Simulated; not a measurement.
# S2Yb2F2, a composed functional: a self-consistent calculation at fixed positions

Program: an electronic-structure code (development build), plane waves with its own PAW datasets. The cell is a known structure type with other elements put in, at an estimated volume. It was generated, and needn't be a real material.

## Input

Lengths are in Å, energies in eV and positions fractional. Keys for the starting density, mixing and convergence are left out.

```yaml
crystal:
  lattice:
    - [3.890484, 0.0, 0.0]
    - [0.0, 3.890484, 0.0]
    - [0.0, 0.0, 6.769188]
  atoms:
    - { symbol: S, position: [0.25, 0.25, 0.6493] }
    - { symbol: S, position: [0.75, 0.75, 0.3507] }
    - { symbol: Yb, position: [0.25, 0.25, 0.22921], spin: 1.0 }
    - { symbol: Yb, position: [0.75, 0.75, 0.77079], spin: -1.0 }
    - { symbol: F, position: [0.75, 0.25, 0.0] }
    - { symbol: F, position: [0.25, 0.75, 0.0] }
kpoints:
  mp_grid: { grid: [5, 5, 3], shift: [0, 0, 0] }
magnetization:
  spin_polarized: true
scf:
  occupations: { method: gaussian, width: 0.161 }
hamiltonian:
  pseudopotentials: { kind: paw }
  xc: { exchange: pbesol, correlation: pbesol, exx: { coeff: 0.299 } }
basis:
  ecutwfc: 420
```

## Result

- Free energy: -30825.5512 eV per cell, -5137.5919 eV per atom (its zero depends on the PAW datasets)
- Energy extrapolated to zero smearing: -30825.5512 eV per cell
- Valence electrons: 74
- k-points at the start of the run: 12
- Spin: collinear
- Total spin moment of the cell: about 0.0 μB

Electrons near each atom are the smooth valence density's integral over a sphere (radii in Å: S 1.32, Yb 1.40, F 0.96). The spheres may overlap, only waves up to 11 Å⁻¹ are summed, and the values aren't ionic charges. The spin moments are the program's own, from other spheres that don't overlap.

| Atom | Electrons | Spin moment, μB |
|---|---|---|
| S 1 | 5.41 | 0.00 |
| S 2 | 5.41 | 0.00 |
| Yb 3 | 21.62 | 0.99 |
| Yb 4 | 21.62 | -0.99 |
| F 5 | 6.75 | 0.00 |
| F 6 | 6.75 | 0.00 |

Long-wave Fourier components of the smooth valence density, as the integral over the cell of the density times exp(-iG·r), in electrons:

| h k l | d, Å | Re | Im |
|---|---|---|---|
| 0 0 1 | 6.769 | 12.8 | 0.00 |
| 0 0 2 | 3.385 | -23.8 | 0.00 |
| 0 1 1 | 3.373 | -28.9 | -0.01 |
| 0 1 -1 | 3.373 | 28.9 | 0.01 |
| 1 0 1 | 3.373 | -28.9 | 0.00 |
| 1 0 -1 | 3.373 | 28.9 | 0.00 |
| 1 1 0 | 2.751 | -24.7 | -0.01 |
| 1 -1 0 | 2.751 | 24.7 | -0.01 |
| 0 1 2 | 2.554 | -11.1 | 0.00 |
| 0 1 -2 | 2.554 | 11.1 | 0.00 |
| 1 0 2 | 2.554 | -11.1 | 0.00 |
| 1 0 -2 | 2.554 | 11.1 | 0.00 |
| 1 1 1 | 2.549 | 8.43 | 0.00 |
| 1 1 -1 | 2.549 | 8.43 | 0.00 |

This state isn't known to be the ground state.
